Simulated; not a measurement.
# Nb4Pt4Si4, r2SCAN: a self-consistent calculation at fixed positions

Program: an electronic-structure code (development build), plane waves with its own PAW datasets. The cell matches entry 1522281 of the Crystallography Open Database, at 1.026 times its volume per atom.

## Input

Lengths are in Å, energies in eV and positions fractional. Keys for the starting density, mixing and convergence are left out.

```yaml
crystal:
  lattice:
    - [6.465889, 0.0, 0.0]
    - [0.0, 3.84968, 0.0]
    - [0.0, 0.0, 7.418979]
  atoms:
    - { symbol: Nb, position: [0.0264, 0.25, 0.1687] }
    - { symbol: Nb, position: [0.4736, 0.75, 0.6687] }
    - { symbol: Nb, position: [0.5264, 0.25, 0.3313] }
    - { symbol: Nb, position: [0.9736, 0.75, 0.8313] }
    - { symbol: Pt, position: [0.1506, 0.25, 0.5637] }
    - { symbol: Pt, position: [0.3494, 0.75, 0.0637] }
    - { symbol: Pt, position: [0.6506, 0.25, 0.9363] }
    - { symbol: Pt, position: [0.8494, 0.75, 0.4363] }
    - { symbol: Si, position: [0.7706, 0.25, 0.6308] }
    - { symbol: Si, position: [0.7294, 0.75, 0.1308] }
    - { symbol: Si, position: [0.2706, 0.25, 0.8692] }
    - { symbol: Si, position: [0.2294, 0.75, 0.3692] }
kpoints:
  mp_grid: { grid: [3, 5, 3], shift: [0.0, 0.0, 0.5] }
magnetization:
  spin_polarized: false
scf:
  occupations: { method: gaussian, width: 0.1656 }
  lower_state_search: "off"
hamiltonian:
  pseudopotentials: { kind: paw }
  xc: r2scan
basis:
  ecutwfc: 500
```

## Result

- Free energy: -70968.2333 eV per cell, -5914.0194 eV per atom (its zero depends on the PAW datasets)
- Energy extrapolated to zero smearing: -70968.1924 eV per cell
- Valence electrons: 140
- k-points at the start of the run: 12
- Spin: not polarised

Electrons near each atom are the smooth valence density's integral over a sphere (radii in Å: Nb 1.40, Pt 1.40, Si 1.40). The spheres may overlap, only waves up to 11 Å⁻¹ are summed, and the values aren't ionic charges.

| Atom | Electrons |
|---|---|
| Nb 1 | 11.27 |
| Nb 2 | 11.27 |
| Nb 3 | 11.27 |
| Nb 4 | 11.27 |
| Pt 5 | 17.36 |
| Pt 6 | 17.36 |
| Pt 7 | 17.36 |
| Pt 8 | 17.36 |
| Si 9 | 4.00 |
| Si 10 | 4.00 |
| Si 11 | 4.00 |
| Si 12 | 4.00 |

Long-wave Fourier components of the smooth valence density, as its integral over the cell times exp(-iG·r), in electrons:

| h k l | d, Å | Re | Im |
|---|---|---|---|
| 1 0 1 | 4.874 | -13.3 | 0.00 |
| 1 0 -1 | 4.874 | -13.3 | 0.00 |
| 0 0 2 | 3.709 | 18.0 | 0.00 |
| 0 1 1 | 3.417 | -3.62 | 0.00 |
| 0 1 -1 | 3.417 | 3.62 | 0.00 |
| 2 0 0 | 3.233 | 7.79 | 0.00 |
| 1 0 2 | 3.218 | -25.9 | 0.00 |
| 1 0 -2 | 3.218 | 25.9 | 0.00 |
| 1 1 1 | 3.021 | 27.5 | 0.00 |
| 1 1 -1 | 3.021 | 27.5 | 0.00 |
| 1 -1 1 | 3.021 | -27.5 | 0.00 |
| 1 -1 -1 | 3.021 | -27.5 | 0.00 |
| 2 0 1 | 2.964 | 7.60 | 0.00 |
| 2 0 -1 | 2.964 | -7.60 | 0.00 |

This state isn't known to be the ground state.
